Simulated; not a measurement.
# H4PtNa2, r2SCAN: a self-consistent calculation at fixed positions

Program: an electronic-structure code (development build), plane waves with its own PAW datasets. The cell matches entry 8104240 of the Crystallography Open Database, at 1.028 times its volume per atom.

## Input

Lengths are in Å, energies in eV and positions fractional. Keys for the starting density, mixing and convergence are left out.

```yaml
crystal:
  lattice:
    - [-2.65944488, 2.65944488, 3.43154179]
    - [2.65944488, -2.65944488, 3.43154179]
    - [2.65944488, 2.65944488, -3.43154179]
  atoms:
    - { symbol: H, position: [0.214, 0.214, 0.428] }
    - { symbol: H, position: [0.214, 0.786, 0.0] }
    - { symbol: H, position: [0.786, 0.786, 0.572] }
    - { symbol: H, position: [0.786, 0.214, 0.0] }
    - { symbol: Pt, position: [0.0, 0.0, 0.0] }
    - { symbol: Na, position: [0.75, 0.25, 0.5] }
    - { symbol: Na, position: [0.25, 0.75, 0.5] }
kpoints:
  mp_grid: { grid: [4, 4, 5], shift: [0.5, 0.5, 0.0] }
magnetization:
  spin_polarized: false
scf:
  occupations: { method: fermi_dirac }
  lower_state_search: "off"
hamiltonian:
  pseudopotentials: { kind: paw }
  xc: r2scan
basis:
  ecutwfc: 500
```

## Result

- Free energy: -15580.8491 eV per cell, -2225.8356 eV per atom (its zero depends on the PAW datasets)
- Energy extrapolated to zero smearing: -15580.8491 eV per cell
- Valence electrons: 40
- k-points at the start of the run: 26
- Spin: not polarised

Electrons near each atom are the smooth valence density's integral over a sphere (radii in Å: H 0.66, Pt 1.40, Na 1.40). The spheres may overlap, only waves up to 11 Å⁻¹ are summed, and the values aren't ionic charges.

| Atom | Electrons |
|---|---|
| H 1 | 0.73 |
| H 2 | 0.73 |
| H 3 | 0.73 |
| H 4 | 0.73 |
| Pt 5 | 17.51 |
| Na 6 | 8.22 |
| Na 7 | 8.22 |

Long-wave Fourier components of the smooth valence density, as the integral over the cell of the density times exp(-iG·r), in electrons:

| h k l | d, Å | Re | Im |
|---|---|---|---|
| 0 1 0 | 4.204 | 14.6 | 0.00 |
| 0 1 -1 | 4.204 | 14.6 | 0.00 |
| 1 0 0 | 4.204 | 14.6 | 0.00 |
| 1 0 -1 | 4.204 | 14.6 | 0.00 |
| 0 0 1 | 3.761 | -1.32 | 0.00 |
| 1 -1 0 | 3.761 | -1.32 | 0.00 |
| 1 1 -1 | 3.432 | 1.31 | 0.00 |
| 1 -1 1 | 2.659 | 19.9 | 0.00 |
| 1 -1 -1 | 2.659 | 19.9 | 0.00 |
| 0 2 -1 | 2.535 | 21.4 | 0.00 |
| 1 1 0 | 2.535 | 21.4 | 0.00 |
| 1 1 -2 | 2.535 | 21.4 | 0.00 |
| 2 0 -1 | 2.535 | 21.4 | 0.00 |
| 0 1 1 | 2.248 | 7.17 | 0.00 |

This state isn't known to be the ground state.
